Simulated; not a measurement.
# O10Sr2CsH3, a composed functional: a self-consistent calculation at fixed positions

Program: an electronic-structure code (development build), plane waves with its own PAW datasets. The cell is a known structure type with other elements put in, at an estimated volume. It was generated, and needn't be a real material.

## Input

Lengths are in Å, energies in eV and positions fractional. Keys for the starting density, mixing and convergence are left out.

```yaml
crystal:
  lattice:
    - [3.691957, 0.0, 0.0]
    - [0.0, 3.691957, 0.0]
    - [0.0, 0.0, 14.710919]
  atoms:
    - { symbol: O, position: [0.0, 0.5, 0.257] }
    - { symbol: O, position: [0.5, 0.0, 0.257] }
    - { symbol: O, position: [0.0, 0.5, 0.743] }
    - { symbol: O, position: [0.5, 0.0, 0.743] }
    - { symbol: Sr, position: [0.5, 0.5, 0.1442] }
    - { symbol: Sr, position: [0.5, 0.5, 0.8558] }
    - { symbol: O, position: [0.0, 0.0, 0.396] }
    - { symbol: O, position: [0.0, 0.0, 0.604] }
    - { symbol: Cs, position: [0.5, 0.5, 0.5] }
    - { symbol: H, position: [0.0, 0.0, 0.2832] }
    - { symbol: H, position: [0.0, 0.0, 0.7168] }
    - { symbol: O, position: [0.0, 0.0, 0.128] }
    - { symbol: O, position: [0.0, 0.0, 0.872] }
    - { symbol: O, position: [0.0, 0.5, 0.0] }
    - { symbol: O, position: [0.5, 0.0, 0.0] }
    - { symbol: H, position: [0.0, 0.0, 0.0] }
kpoints:
  mp_grid: { grid: [5, 5, 2], shift: [0.5, 0.5, 0.0] }
magnetization:
  spin_polarized: false
scf:
  occupations: { method: fermi_dirac }
  lower_state_search: "off"
hamiltonian:
  pseudopotentials: { kind: paw }
  xc: { exchange: r2scan, correlation: pbe }
basis:
  ecutwfc: 500
```

## Result

- Free energy: -18495.8739 eV per cell, -1155.9921 eV per atom (its zero depends on the PAW datasets)
- Energy extrapolated to zero smearing: -18495.4749 eV per cell
- Valence electrons: 92
- k-points at the start of the run: 12
- Spin: not polarised

Electrons near each atom are the smooth valence density's integral over a sphere (radii in Å: O 0.95, Sr 1.40, Cs 1.40, H 0.66). The spheres may overlap, only waves up to 11 Å⁻¹ are summed, and the values aren't ionic charges.

| Atom | Electrons |
|---|---|
| O 1 | 5.29 |
| O 2 | 5.29 |
| O 3 | 5.29 |
| O 4 | 5.29 |
| Sr 5 | 8.13 |
| Sr 6 | 8.13 |
| O 7 | 5.27 |
| O 8 | 5.27 |
| Cs 9 | 6.69 |
| H 10 | 0.35 |
| H 11 | 0.35 |
| O 12 | 5.36 |
| O 13 | 5.36 |
| O 14 | 5.31 |
| O 15 | 5.31 |
| H 16 | 0.35 |

Long-wave Fourier components of the smooth valence density, as its integral over the cell times exp(-iG·r), in electrons:

| h k l | d, Å | Re | Im |
|---|---|---|---|
| 0 0 1 | 14.711 | 13.5 | 0.00 |
| 0 0 2 | 7.356 | -6.31 | 0.00 |
| 0 0 3 | 4.904 | -7.44 | 0.00 |
| 0 1 0 | 3.692 | 5.35 | 0.00 |
| 1 0 0 | 3.692 | 5.35 | 0.00 |
| 0 0 4 | 3.678 | 5.71 | 0.00 |
| 0 1 1 | 3.581 | -3.58 | 0.00 |
| 0 1 -1 | 3.581 | -3.58 | 0.00 |
| 1 0 1 | 3.581 | -3.58 | 0.00 |
| 1 0 -1 | 3.581 | -3.58 | 0.00 |
| 0 1 2 | 3.300 | 0.66 | 0.00 |
| 0 1 -2 | 3.300 | 0.66 | 0.00 |
| 1 0 2 | 3.300 | 0.66 | 0.00 |
| 1 0 -2 | 3.300 | 0.66 | 0.00 |

This state isn't known to be the ground state.
